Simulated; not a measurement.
# TeTh, PBEsol: a self-consistent calculation at fixed positions

Program: an electronic-structure code (development build), plane waves with its own PAW datasets. The cell is a known structure type with other elements put in, at an estimated volume, with no exact symmetry. It was generated, and needn't be a real material.

## Input

Lengths are in Å, energies in eV and positions fractional. Keys for the starting density, mixing and convergence are left out.

```yaml
crystal:
  lattice:
    - [-0.00260898, 3.08527484, 3.13115573]
    - [3.10646522, 0.04850772, 3.08003903]
    - [3.11677708, 3.04447, 0.03819686]
  atoms:
    - { symbol: Te, position: [0.487887, 0.500338, 0.483158] }
    - { symbol: Th, position: [0.986412, 0.990011, 0.014718] }
kpoints:
  mp_grid: { grid: [5, 5, 5], shift: [0.0, 0.5, 0.0] }
magnetization:
  spin_polarized: false
scf:
  occupations: { method: fermi_dirac }
  lower_state_search: "off"
hamiltonian:
  pseudopotentials: { kind: paw }
  xc: pbesol
basis:
  ecutwfc: 420
```

## Result

- Free energy: -19959.6302 eV per cell, -9979.8151 eV per atom (its zero depends on the PAW datasets)
- Energy extrapolated to zero smearing: -19959.5970 eV per cell
- Valence electrons: 28
- k-points at the start of the run: 63
- Spin: not polarised

Electrons near each atom are the smooth valence density's integral over a sphere (radii in Å: Te 1.40, Th 1.40). The spheres may overlap, only waves up to 11 Å⁻¹ are summed, and the values aren't ionic charges.

| Atom | Electrons |
|---|---|
| Te 1 | 14.41 |
| Th 2 | 8.64 |

Long-wave Fourier components of the smooth valence density, as its integral over the cell times exp(-iG·r), in electrons:

| h k l | d, Å | Re | Im |
|---|---|---|---|
| 1 0 0 | 3.593 | -5.57 | -0.38 |
| 1 1 1 | 3.589 | -5.41 | -1.66 |
| 0 0 1 | 3.529 | -5.55 | -1.62 |
| 0 1 0 | 3.513 | -5.62 | 0.35 |
| 0 1 1 | 3.113 | 13.7 | 0.87 |
| 1 1 0 | 3.086 | 13.5 | 1.30 |
| 1 0 1 | 3.040 | 13.2 | 1.68 |
| 2 1 1 | 2.198 | 8.12 | 1.94 |
| 1 0 -1 | 2.196 | 8.35 | 0.08 |
| 1 2 1 | 2.187 | 8.20 | 1.38 |
| 1 1 2 | 2.178 | 7.97 | 1.83 |
| 1 -1 0 | 2.172 | 8.18 | 0.56 |
| 0 1 -1 | 2.135 | 7.90 | -0.49 |
| 1 -1 -1 | 1.877 | -4.70 | 0.22 |

This state isn't known to be the ground state.
